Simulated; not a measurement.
# IrMn3N, a composed functional: a self-consistent calculation at fixed positions

Program: an electronic-structure code (development build), plane waves with its own PAW datasets. The cell is strained, with displaced atoms. It was generated, and needn't be a real material.

## Input

Lengths are in Å, energies in eV and positions fractional. Keys for the starting density, mixing and convergence are left out.

```yaml
crystal:
  lattice:
    - [3.851832, 0.041823, -0.030084]
    - [0.041823, 3.781145, 0.019324]
    - [-0.030084, 0.019324, 3.757159]
  atoms:
    - { symbol: Ir, position: [0.002013, 0.991691, 0.002148], spin: 1.0 }
    - { symbol: Mn, position: [0.999499, 0.497957, 0.496255], spin: 4.5 }
    - { symbol: Mn, position: [0.483015, 0.998496, 0.513057], spin: 4.5 }
    - { symbol: Mn, position: [0.492709, 0.515737, 0.985537], spin: 4.5 }
    - { symbol: "N", position: [0.468256, 0.51449, 0.49215], spin: 0.0 }
kpoints:
  mp_grid: { grid: [3, 3, 3], shift: [0, 0, 0] }
magnetization:
  spin_polarized: true
scf:
  occupations: { method: gaussian, width: 0.0115 }
hamiltonian:
  pseudopotentials: { kind: paw }
  xc: { preset: r2scan0, exx: 0.051 }
basis:
  ecutwfc: 500
```

## Result

The hybrid ran on the mesh above. Its free energy and density were then corrected to a 5×5×5 mesh, by adding the change that an r2SCAN run showed between the two meshes.

- Free energy: -24045.1790 eV per cell, -4809.0358 eV per atom (its zero depends on the PAW datasets)
- Valence electrons: 67
- k-points at the start of the run: 14
- Spin: collinear
- Total spin moment of the cell: about 3.1 μB

Electrons near each atom are the smooth valence density's integral over a sphere (radii in Å: Ir 1.40, Mn 1.40, N 1.02). The spheres may overlap, only waves up to 11 Å⁻¹ are summed, and the values aren't ionic charges. The spin moments are the program's own, from other spheres that don't overlap.

| Atom | Electrons | Spin moment, μB |
|---|---|---|
| Ir 1 | 16.21 | 0.08 |
| Mn 2 | 15.29 | 2.85 |
| Mn 3 | 15.34 | -2.76 |
| Mn 4 | 15.38 | 2.82 |
| N 5 | 5.45 | 0.01 |

Long-wave Fourier components of the smooth valence density, as its integral over the cell times exp(-iG·r), in electrons:

| h k l | d, Å | Re | Im |
|---|---|---|---|
| 1 0 0 | 3.851 | -3.31 | -2.71 |
| 0 1 0 | 3.780 | -3.46 | 2.11 |
| 0 0 1 | 3.757 | -3.48 | 1.40 |
| 1 1 0 | 2.728 | 2.39 | -1.11 |
| 1 0 -1 | 2.711 | 2.12 | 2.96 |
| 0 1 1 | 2.679 | 2.25 | 1.35 |
| 1 -1 0 | 2.668 | 2.01 | 0.88 |
| 1 0 1 | 2.668 | 2.21 | -0.79 |
| 0 1 -1 | 2.651 | 2.34 | 0.97 |
| 1 1 -1 | 2.211 | 28.7 | 0.57 |
| 1 1 1 | 2.203 | 28.8 | 0.70 |
| 1 -1 -1 | 2.195 | 28.6 | 0.67 |
| 1 -1 1 | 2.157 | 28.0 | 0.79 |
| 2 0 0 | 1.925 | 28.5 | 2.87 |

This state isn't known to be the ground state.
